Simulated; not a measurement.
# Ag4Dy, LDA: a self-consistent calculation at fixed positions

Program: an electronic-structure code (development build), plane waves with its own PAW datasets. The cell is a known structure type with other elements put in, then strained and with its atoms displaced. It was generated, and needn't be a real material.

## Input

Lengths are in Å, energies in eV and positions fractional. Keys for the starting density, mixing and convergence are left out.

```yaml
crystal:
  lattice:
    - [0.060597, -0.024726, 4.157011]
    - [3.386368, -3.39314, 2.146934]
    - [3.255025, 3.322394, -2.049736]
  atoms:
    - { symbol: Ag, position: [0.40208, 0.793495, 0.583193] }
    - { symbol: Ag, position: [0.135946, 0.455017, 0.808376] }
    - { symbol: Ag, position: [0.584354, 0.221806, 0.391075] }
    - { symbol: Ag, position: [0.76098, 0.613598, 0.193023] }
    - { symbol: Dy, position: [0.014812, 0.012775, 0.991575] }
kpoints:
  mp_grid: { grid: [5, 4, 4], shift: [0.0, 0.5, 0.0] }
magnetization:
  spin_polarized: false
scf:
  occupations: { method: fermi_dirac, width: 0.0957 }
  lower_state_search: "off"
hamiltonian:
  pseudopotentials: { kind: paw }
  xc: lda
basis:
  ecutwfc: 420
```

## Result

- Free energy: -40220.6025 eV per cell, -8044.1205 eV per atom (its zero depends on the PAW datasets)
- Energy extrapolated to zero smearing: -40220.2062 eV per cell
- Valence electrons: 96
- k-points at the start of the run: 40
- Spin: not polarised

Electrons near each atom are the smooth valence density's integral over a sphere (radii in Å: Ag 1.40, Dy 1.40). The spheres may overlap, only waves up to 11 Å⁻¹ are summed, and the values aren't ionic charges.

| Atom | Electrons |
|---|---|
| Ag 1 | 18.18 |
| Ag 2 | 18.18 |
| Ag 3 | 18.13 |
| Ag 4 | 18.19 |
| Dy 5 | 18.04 |

Long-wave Fourier components of the smooth valence density, as its integral over the cell times exp(-iG·r), in electrons:

| h k l | d, Å | Re | Im |
|---|---|---|---|
| 0 1 0 | 4.762 | -4.12 | 4.37 |
| 0 0 1 | 4.663 | 1.27 | -1.31 |
| 1 1 0 | 3.569 | 1.72 | -4.87 |
| 1 1 -1 | 3.548 | -0.35 | -0.20 |
| 1 0 0 | 3.512 | 0.61 | 1.10 |
| 1 0 -1 | 3.477 | 5.29 | -8.96 |
| 0 1 -1 | 3.345 | 3.27 | 1.24 |
| 0 1 1 | 3.319 | -2.85 | -1.82 |
| 1 2 0 | 2.469 | 52.4 | -6.10 |
| 1 2 -1 | 2.467 | -1.60 | -1.54 |
| 1 1 1 | 2.429 | -2.04 | -2.77 |
| 1 0 1 | 2.415 | 51.0 | 8.68 |
| 1 -1 0 | 2.412 | -2.31 | -0.35 |
| 1 1 -2 | 2.409 | 51.3 | -3.96 |

This state isn't known to be the ground state.
